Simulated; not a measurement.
# Sr4Yb4Ge4, PBE: a self-consistent calculation at fixed positions

Program: an electronic-structure code (development build), plane waves with its own PAW datasets. The cell is a known structure type with other elements put in, at an estimated volume. It was generated, and needn't be a real material.

## Input

Lengths are in Å, energies in eV and positions fractional. Keys for the starting density, mixing and convergence are left out.

```yaml
crystal:
  lattice:
    - [0.0, 8.60854677, 0.0]
    - [5.84726247, -2.1521362, 0.0]
    - [-1.33210851, 2.1521362, -5.86727313]
  atoms:
    - { symbol: Sr, position: [0.099645, 0.80653, 0.40795] }
    - { symbol: Sr, position: [0.599645, 0.80653, 0.40795] }
    - { symbol: Sr, position: [0.400355, 0.19347, 0.59205] }
    - { symbol: Sr, position: [0.900355, 0.19347, 0.59205] }
    - { symbol: Yb, position: [0.22025, 0.65864, 0.77764] }
    - { symbol: Yb, position: [0.72025, 0.65864, 0.77764] }
    - { symbol: Yb, position: [0.27975, 0.34136, 0.22236] }
    - { symbol: Yb, position: [0.77975, 0.34136, 0.22236] }
    - { symbol: Ge, position: [0.077485, 0.11527, 0.80533] }
    - { symbol: Ge, position: [0.577485, 0.11527, 0.80533] }
    - { symbol: Ge, position: [0.422515, 0.88473, 0.19467] }
    - { symbol: Ge, position: [0.922515, 0.88473, 0.19467] }
kpoints:
  mp_grid: { grid: [3, 3, 3], shift: [0.5, 0.5, 0.5] }
magnetization:
  spin_polarized: true
scf:
  occupations: { method: fermi_dirac }
hamiltonian:
  pseudopotentials: { kind: paw }
  xc: pbe
basis:
  ecutwfc: 420
```

## Result

- Free energy: -86531.2708 eV per cell, -7210.9392 eV per atom (its zero depends on the PAW datasets)
- Energy extrapolated to zero smearing: -86531.0502 eV per cell
- Valence electrons: 192
- k-points at the start of the run: 14
- Spin: collinear, with every site's spin moment under 0.01 μB

Electrons near each atom are the smooth valence density's integral over a sphere (radii in Å: Sr 1.40, Yb 1.40, Ge 1.40). The spheres may overlap, only waves up to 11 Å⁻¹ are summed, and the values aren't ionic charges.

| Atom | Electrons |
|---|---|
| Sr 1 | 8.52 |
| Sr 2 | 8.52 |
| Sr 3 | 8.52 |
| Sr 4 | 8.52 |
| Yb 5 | 22.03 |
| Yb 6 | 22.03 |
| Yb 7 | 22.03 |
| Yb 8 | 22.03 |
| Ge 9 | 13.13 |
| Ge 10 | 13.13 |
| Ge 11 | 13.13 |
| Ge 12 | 13.13 |

Long-wave Fourier components of the smooth valence density, as its integral over the cell times exp(-iG·r), in electrons:

| h k l | d, Å | Re | Im |
|---|---|---|---|
| 0 0 1 | 5.867 | 5.40 | 0.00 |
| 0 1 0 | 5.702 | 2.52 | 0.00 |
| 0 1 -1 | 4.634 | 18.7 | 0.00 |
| 2 0 0 | 3.904 | -37.4 | 0.00 |
| 2 -1 1 | 3.904 | -37.4 | 0.00 |
| 2 0 1 | 3.721 | 38.7 | 0.00 |
| 2 -1 0 | 3.721 | 38.7 | 0.00 |
| 0 1 1 | 3.700 | -24.0 | 0.00 |
| 0 0 2 | 2.934 | -83.0 | 0.00 |
| 2 0 -1 | 2.922 | -51.7 | 0.00 |
| 2 -1 2 | 2.922 | -51.7 | 0.00 |
| 0 1 -2 | 2.881 | 30.4 | 0.00 |
| 2 1 0 | 2.881 | 64.7 | 0.00 |
| 2 -2 1 | 2.881 | 64.7 | 0.00 |

This state isn't known to be the ground state.
